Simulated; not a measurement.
# Fe2C2S6, PBE +U: a self-consistent calculation at fixed positions

Program: an electronic-structure code (development build), plane waves with its own PAW datasets. The cell is a known structure type with other elements put in, at an estimated volume. It was generated, and needn't be a real material.

## Input

Lengths are in Å, energies in eV and positions fractional. Keys for the starting density, mixing and convergence are left out.

```yaml
crystal:
  lattice:
    - [5.65002446, 0.0, 0.0]
    - [-2.82501172, 4.8930725, 0.0]
    - [-2.82501172, 1.63102417, 5.53874929]
  atoms:
    - { symbol: Fe, position: [0.0, 0.0, 0.0] }
    - { symbol: Fe, position: [0.5, 0.5, 0.5] }
    - { symbol: C, position: [0.25, 0.75, 0.75] }
    - { symbol: C, position: [0.75, 0.25, 0.25] }
    - { symbol: S, position: [0.5311, 0.75, 0.75] }
    - { symbol: S, position: [0.25, 0.0311, 0.75] }
    - { symbol: S, position: [0.9689, 0.4689, 0.75] }
    - { symbol: S, position: [0.4689, 0.25, 0.25] }
    - { symbol: S, position: [0.75, 0.9689, 0.25] }
    - { symbol: S, position: [0.0311, 0.5311, 0.25] }
kpoints:
  mp_grid: { grid: [4, 4, 3], shift: [0.0, 0.0, 0.5] }
magnetization:
  spin_polarized: true
scf:
  occupations: { method: fermi_dirac }
hamiltonian:
  pseudopotentials: { kind: paw }
  xc: pbe
  hubbard:
    projectors: all-electron-ortho-atomic
    sites:
      - { species: Fe, l: d, u_eff: 1.99 }
      - { species: S, l: p, u_eff: 0.0 }
    v: [{ species: [Fe, S], l: [d, p], v: 1.51, r_cut: 2.966 }]
total_charge: -2
basis:
  ecutwfc: 420
```

## Result

- Free energy: -14852.3511 eV per cell, -1485.2351 eV per atom (its zero depends on the PAW datasets)
- Energy extrapolated to zero smearing: -14852.3094 eV per cell
- Valence electrons: 78
- k-points at the start of the run: 17
- Spin: collinear
- Total spin moment of the cell: about 5.8 μB

Electrons near each atom are the smooth valence density's integral over a sphere (radii in Å: Fe 1.40, C 1.06, S 1.32). The spheres may overlap, only waves up to 11 Å⁻¹ are summed, and the values aren't ionic charges. The spin moments are the program's own, from other spheres that don't overlap.

| Atom | Electrons | Spin moment, μB |
|---|---|---|
| Fe 1 | 15.65 | 2.65 |
| Fe 2 | 15.65 | 2.65 |
| C 3 | 4.96 | -0.05 |
| C 4 | 4.96 | -0.05 |
| S 5 | 6.03 | 0.04 |
| S 6 | 6.03 | 0.04 |
| S 7 | 6.03 | 0.04 |
| S 8 | 6.03 | 0.04 |
| S 9 | 6.03 | 0.04 |
| S 10 | 6.03 | 0.04 |

Long-wave Fourier components of the smooth valence density, as its integral over the cell times exp(-iG·r), in electrons:

| h k l | d, Å | Re | Im |
|---|---|---|---|
| 0 1 1 | 4.216 | 15.8 | 0.00 |
| 1 0 -1 | 4.216 | 15.8 | 0.00 |
| 1 -1 0 | 4.216 | 15.8 | 0.00 |
| 0 1 -1 | 3.167 | 31.9 | 0.00 |
| 1 0 1 | 3.167 | 31.9 | 0.00 |
| 1 -1 -2 | 3.167 | 31.9 | 0.00 |
| 2 -1 -1 | 2.825 | 20.2 | 0.00 |
| 1 1 0 | 2.825 | 20.2 | 0.00 |
| 1 -2 -1 | 2.825 | 20.2 | 0.00 |
| 0 0 2 | 2.769 | 4.23 | 0.00 |
| 1 1 1 | 2.517 | 8.59 | 0.00 |
| 1 1 -1 | 2.517 | -8.59 | 0.00 |
| 1 -2 0 | 2.517 | 8.59 | 0.00 |
| 2 -1 0 | 2.517 | -8.59 | 0.00 |

This state isn't known to be the ground state.
